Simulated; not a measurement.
# BaSrBr2F2, PBE: a self-consistent calculation at fixed positions

Program: an electronic-structure code (development build), plane waves with its own PAW datasets. The cell is a crystal's, with a point defect. It was generated, and needn't be a real material.

## Input

Lengths are in Å, energies in eV and positions fractional. Keys for the starting density, mixing and convergence are left out.

```yaml
crystal:
  lattice:
    - [4.501415, -0.004007, -0.004739]
    - [-0.004007, 4.509609, -0.005842]
    - [-0.007823, -0.009642, 7.432919]
  atoms:
    - { symbol: Ba, position: [0.224454, 0.260028, 0.189181] }
    - { symbol: Sr, position: [0.766463, 0.740531, 0.805748] }
    - { symbol: Br, position: [0.231222, 0.257033, 0.638444] }
    - { symbol: Br, position: [0.74678, 0.739057, 0.34171] }
    - { symbol: F, position: [0.765651, 0.284167, 0.017807] }
    - { symbol: F, position: [0.232438, 0.743259, 0.99221] }
kpoints:
  mp_grid: { grid: [4, 4, 3], shift: [0.0, 0.5, 0.0] }
magnetization:
  spin_polarized: false
scf:
  occupations: { method: fermi_dirac }
  lower_state_search: "off"
hamiltonian:
  pseudopotentials: { kind: paw }
  xc: pbe
basis:
  ecutwfc: 420
```

## Result

- Free energy: -16689.4896 eV per cell, -2781.5816 eV per atom (its zero depends on the PAW datasets)
- Energy extrapolated to zero smearing: -16689.4896 eV per cell
- Valence electrons: 48
- k-points at the start of the run: 24
- Spin: not polarised

Electrons near each atom are the smooth valence density's integral over a sphere (radii in Å: Ba 1.40, Sr 1.40, Br 1.40, F 0.96). The spheres may overlap, only waves up to 11 Å⁻¹ are summed, and the values aren't ionic charges.

| Atom | Electrons |
|---|---|
| Ba 1 | 7.37 |
| Sr 2 | 7.92 |
| Br 3 | 6.10 |
| Br 4 | 6.13 |
| F 5 | 6.70 |
| F 6 | 6.69 |

Long-wave Fourier components of the smooth valence density, as its integral over the cell times exp(-iG·r), in electrons:

| h k l | d, Å | Re | Im |
|---|---|---|---|
| 0 0 1 | 7.433 | 12.1 | -0.53 |
| 0 1 0 | 4.510 | -2.97 | 0.86 |
| 1 0 0 | 4.501 | 3.45 | 0.79 |
| 0 1 -1 | 3.860 | 2.87 | 0.55 |
| 1 0 -1 | 3.854 | 3.89 | 0.26 |
| 0 1 1 | 3.851 | -5.94 | 0.93 |
| 1 0 1 | 3.847 | -0.85 | 0.79 |
| 0 0 2 | 3.716 | 1.87 | -0.64 |
| 1 -1 0 | 3.189 | 3.64 | -0.66 |
| 1 1 0 | 3.183 | -4.07 | -1.57 |
| 1 -1 1 | 2.931 | -10.6 | 0.07 |
| 1 -1 -1 | 2.930 | -12.2 | -2.48 |
| 1 1 -1 | 2.929 | 11.8 | 0.64 |
| 1 1 1 | 2.922 | 10.3 | -1.91 |

This state isn't known to be the ground state.
